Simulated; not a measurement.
# PbNiF6, PBE with spin-orbit coupling: a self-consistent calculation at fixed positions

Program: an electronic-structure code (development build), plane waves with its own PAW datasets. The cell matches entry 1527520 of the Crystallography Open Database, at 1.041 times its volume per atom.

## Input

Lengths are in Å, energies in eV and positions fractional. Keys for the starting density, mixing and convergence are left out.

```yaml
crystal:
  lattice:
    - [2.639943, 4.572514, 0.0]
    - [-2.639943, 4.572514, 0.0]
    - [0.0, -3.048339, 4.729269]
  atoms:
    - { symbol: Pb, position: [0.5, 0.5, 0.5] }
    - { symbol: Ni, position: [0.0, 0.0, 0.0], spin: 2, spin_axis: [0.5, 0.86603, 0.0] }
    - { symbol: F, position: [0.239, 0.619, 0.76] }
    - { symbol: F, position: [0.902, 0.239, 0.76] }
    - { symbol: F, position: [0.619, 0.902, 0.76] }
    - { symbol: F, position: [0.761, 0.381, 0.24] }
    - { symbol: F, position: [0.098, 0.761, 0.24] }
    - { symbol: F, position: [0.381, 0.098, 0.24] }
kpoints:
  mp_grid: { grid: [4, 4, 4], shift: [0.0, 0.0, 0.5] }
magnetization:
  noncollinear: true
  spin_orbit: true
scf:
  occupations: { method: fermi_dirac }
hamiltonian:
  pseudopotentials: { kind: paw_fr }
  xc: pbe
basis:
  ecutwfc: 420
```

## Result

- Free energy: -22633.0853 eV per cell, -2829.1357 eV per atom (its zero depends on the PAW datasets)
- Energy extrapolated to zero smearing: -22633.0731 eV per cell
- Valence electrons: 74
- k-points at the start of the run: 32
- Spin: spinor wavefunctions
- Total spin moment of the cell: about (1.0, 1.8, 0.0) μB

Electrons near each atom are the smooth valence density's integral over a sphere (radii in Å: Pb 1.40, Ni 1.38, F 0.96). The spheres may overlap, only waves up to 11 Å⁻¹ are summed, and the values aren't ionic charges. The spin moments are the program's own, under a smooth weight round each atom that overlaps its neighbours', so an atom can show some of a neighbour's spin and they needn't add up to the total.

| Atom | Electrons | Spin moment (x, y, z), μB |
|---|---|---|
| Pb 1 | 12.00 | 0.01, 0.01, 0.00 |
| Ni 2 | 17.62 | 0.82, 1.43, 0.00 |
| F 3 | 6.67 | 0.05, 0.09, 0.00 |
| F 4 | 6.67 | 0.05, 0.09, 0.00 |
| F 5 | 6.67 | 0.05, 0.09, 0.00 |
| F 6 | 6.67 | 0.05, 0.09, 0.00 |
| F 7 | 6.67 | 0.05, 0.09, 0.00 |
| F 8 | 6.67 | 0.05, 0.09, 0.00 |

Long-wave Fourier components of the smooth valence density, as its integral over the cell times exp(-iG·r), in electrons:

| h k l | d, Å | Re | Im |
|---|---|---|---|
| 0 0 1 | 4.729 | 7.76 | 0.00 |
| 0 1 0 | 4.352 | 7.39 | 0.00 |
| 1 0 0 | 4.352 | 7.39 | 0.00 |
| 1 1 -1 | 4.352 | 7.39 | 0.00 |
| 1 1 0 | 3.843 | 26.8 | 0.00 |
| 0 1 -1 | 3.843 | 26.8 | 0.00 |
| 1 0 -1 | 3.843 | 26.8 | 0.00 |
| 0 1 1 | 2.803 | 17.2 | 0.00 |
| 1 0 1 | 2.803 | 17.2 | 0.00 |
| 1 1 -2 | 2.803 | 17.2 | 0.00 |
| 1 -1 0 | 2.640 | 4.37 | 0.00 |
| 1 2 -1 | 2.640 | 4.37 | 0.00 |
| 2 1 -1 | 2.640 | 4.37 | 0.00 |
| 1 1 1 | 2.411 | 4.99 | 0.00 |

This state isn't known to be the ground state.
